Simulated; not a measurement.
# PbF6Co, r2SCAN +U: a self-consistent calculation at fixed positions

Program: an electronic-structure code (development build), plane waves with its own PAW datasets. The cell is a known structure type with other elements put in, then strained and with its atoms displaced. It was generated, and needn't be a real material.

## Input

Lengths are in Å, energies in eV and positions fractional. Keys for the starting density, mixing and convergence are left out.

```yaml
crystal:
  lattice:
    - [2.600465, 4.516086, -0.003447]
    - [-2.625505, 4.530543, 0.006298]
    - [-0.000475, -3.014049, 4.722969]
  atoms:
    - { symbol: Pb, position: [0.493369, 0.409085, 0.488797] }
    - { symbol: F, position: [0.235757, 0.569391, 0.768571] }
    - { symbol: F, position: [0.931957, 0.229037, 0.778037] }
    - { symbol: F, position: [0.596021, 0.928502, 0.750674] }
    - { symbol: F, position: [0.748478, 0.347654, 0.201] }
    - { symbol: F, position: [0.019107, 0.748097, 0.215601] }
    - { symbol: F, position: [0.403127, 0.075199, 0.259741] }
    - { symbol: Co, position: [0.00566, 0.0176, 0.004244] }
kpoints:
  mp_grid: { grid: [4, 4, 4], shift: [0.0, 0.5, 0.0] }
magnetization:
  spin_polarized: true
scf:
  occupations: { method: fermi_dirac, width: 0.0133 }
hamiltonian:
  pseudopotentials: { kind: paw }
  xc: r2scan
  hubbard:
    projectors: all-electron-ortho-atomic
    sites: [{ species: Co, l: d, u_eff: 1.78 }]
basis:
  ecutwfc: 500
```

## Result

- Free energy: -21907.3221 eV per cell, -2738.4153 eV per atom (its zero depends on the PAW datasets)
- Energy extrapolated to zero smearing: -21907.3215 eV per cell
- Valence electrons: 73
- k-points at the start of the run: 32
- Spin: collinear
- Total spin moment of the cell: about 3.1 μB

Electrons near each atom are the smooth valence density's integral over a sphere (radii in Å: Pb 1.40, F 0.96, Co 1.39). The spheres may overlap, only waves up to 11 Å⁻¹ are summed, and the values aren't ionic charges. The spin moments are the program's own, from other spheres that don't overlap.

| Atom | Electrons | Spin moment, μB |
|---|---|---|
| Pb 1 | 12.30 | -0.01 |
| F 2 | 6.69 | 0.01 |
| F 3 | 6.75 | 0.06 |
| F 4 | 6.64 | 0.03 |
| F 5 | 6.73 | 0.06 |
| F 6 | 6.64 | 0.03 |
| F 7 | 6.91 | 0.01 |
| Co 8 | 16.81 | 2.63 |

Eigenvalues of the Hubbard occupation matrices (spin up; spin down):

- Co 8 3d: 0.97 0.98 1.00 1.00 1.00; 0.05 0.11 0.14 0.81 0.97

Long-wave Fourier components of the smooth valence density, as its integral over the cell times exp(-iG·r), in electrons:

| h k l | d, Å | Re | Im |
|---|---|---|---|
| 0 0 1 | 4.724 | 9.15 | -0.71 |
| 0 1 0 | 4.325 | 8.51 | -9.19 |
| 1 1 -1 | 4.308 | 8.32 | -6.23 |
| 1 0 0 | 4.298 | 6.60 | 1.02 |
| 0 1 -1 | 3.814 | 20.2 | 3.45 |
| 1 1 0 | 3.814 | 19.6 | 6.43 |
| 1 0 -1 | 3.812 | 23.3 | 1.31 |
| 0 1 1 | 2.797 | 15.0 | 0.74 |
| 1 1 -2 | 2.788 | 19.0 | 1.01 |
| 1 0 1 | 2.783 | 22.4 | 1.54 |
| 1 2 -1 | 2.618 | 2.05 | -0.36 |
| 1 -1 0 | 2.613 | 3.39 | -1.20 |
| 2 1 -1 | 2.606 | -0.76 | -1.90 |
| 1 0 -2 | 2.404 | 1.03 | 1.06 |

This state isn't known to be the ground state.
